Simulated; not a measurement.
# Pt2Si2La, r2SCAN: a self-consistent calculation at fixed positions

Program: an electronic-structure code (development build), plane waves with its own PAW datasets. The cell is a crystal's, with a point defect. It was generated, and needn't be a real material.

## Input

Lengths are in Å, energies in eV and positions fractional. Keys for the starting density, mixing and convergence are left out.

```yaml
crystal:
  lattice:
    - [-0.017665, 4.231094, -0.006968]
    - [4.19283, -0.017665, -0.006373]
    - [2.094887, 2.114701, -4.874252]
  atoms:
    - { symbol: Pt, position: [0.399528, 0.380852, 0.248489] }
    - { symbol: Si, position: [0.626088, 0.644529, 0.774628] }
    - { symbol: Si, position: [0.745618, 0.282166, 0.496758] }
    - { symbol: Pt, position: [0.23799, 0.772704, 0.492644] }
    - { symbol: La, position: [0.005508, 0.98531, 0.985335] }
kpoints:
  mp_grid: { grid: [5, 5, 4], shift: [0.5, 0.5, 0.0] }
magnetization:
  spin_polarized: false
scf:
  occupations: { method: methfessel_paxton, width: 0.0383 }
  lower_state_search: "off"
hamiltonian:
  pseudopotentials: { kind: paw }
  xc: r2scan
basis:
  ecutwfc: 500
```

## Result

- Free energy: -32619.6226 eV per cell, -6523.9245 eV per atom (its zero depends on the PAW datasets)
- Energy extrapolated to zero smearing: -32619.6228 eV per cell
- Valence electrons: 55
- k-points at the start of the run: 51
- Spin: not polarised

Electrons near each atom are the smooth valence density's integral over a sphere (radii in Å: Pt 1.40, Si 1.40, La 1.40). The spheres may overlap, only waves up to 11 Å⁻¹ are summed, and the values aren't ionic charges.

| Atom | Electrons |
|---|---|
| Pt 1 | 17.63 |
| Si 2 | 3.83 |
| Si 3 | 3.67 |
| Pt 4 | 17.45 |
| La 5 | 8.30 |

Long-wave Fourier components of the smooth valence density, as its integral over the cell times exp(-iG·r), in electrons:

| h k l | d, Å | Re | Im |
|---|---|---|---|
| 0 0 1 | 4.867 | -9.44 | -12.3 |
| 1 0 1 | 3.885 | -5.18 | 21.1 |
| 1 0 0 | 3.876 | -5.28 | -17.9 |
| 0 1 1 | 3.855 | -5.99 | -1.56 |
| 0 1 0 | 3.846 | -3.59 | 4.27 |
| 1 -1 0 | 2.991 | 4.04 | -4.30 |
| 1 1 1 | 2.966 | 3.54 | -1.31 |
| 1 0 2 | 2.579 | 12.0 | -3.04 |
| 1 0 -1 | 2.571 | 8.26 | 1.26 |
| 0 1 2 | 2.570 | 10.0 | 15.3 |
| 0 1 -1 | 2.562 | 7.89 | -14.9 |
| 1 -1 1 | 2.548 | 11.3 | -6.05 |
| 1 -1 -1 | 2.548 | 13.7 | 9.61 |
| 1 1 2 | 2.538 | 11.1 | -7.62 |

This state isn't known to be the ground state.
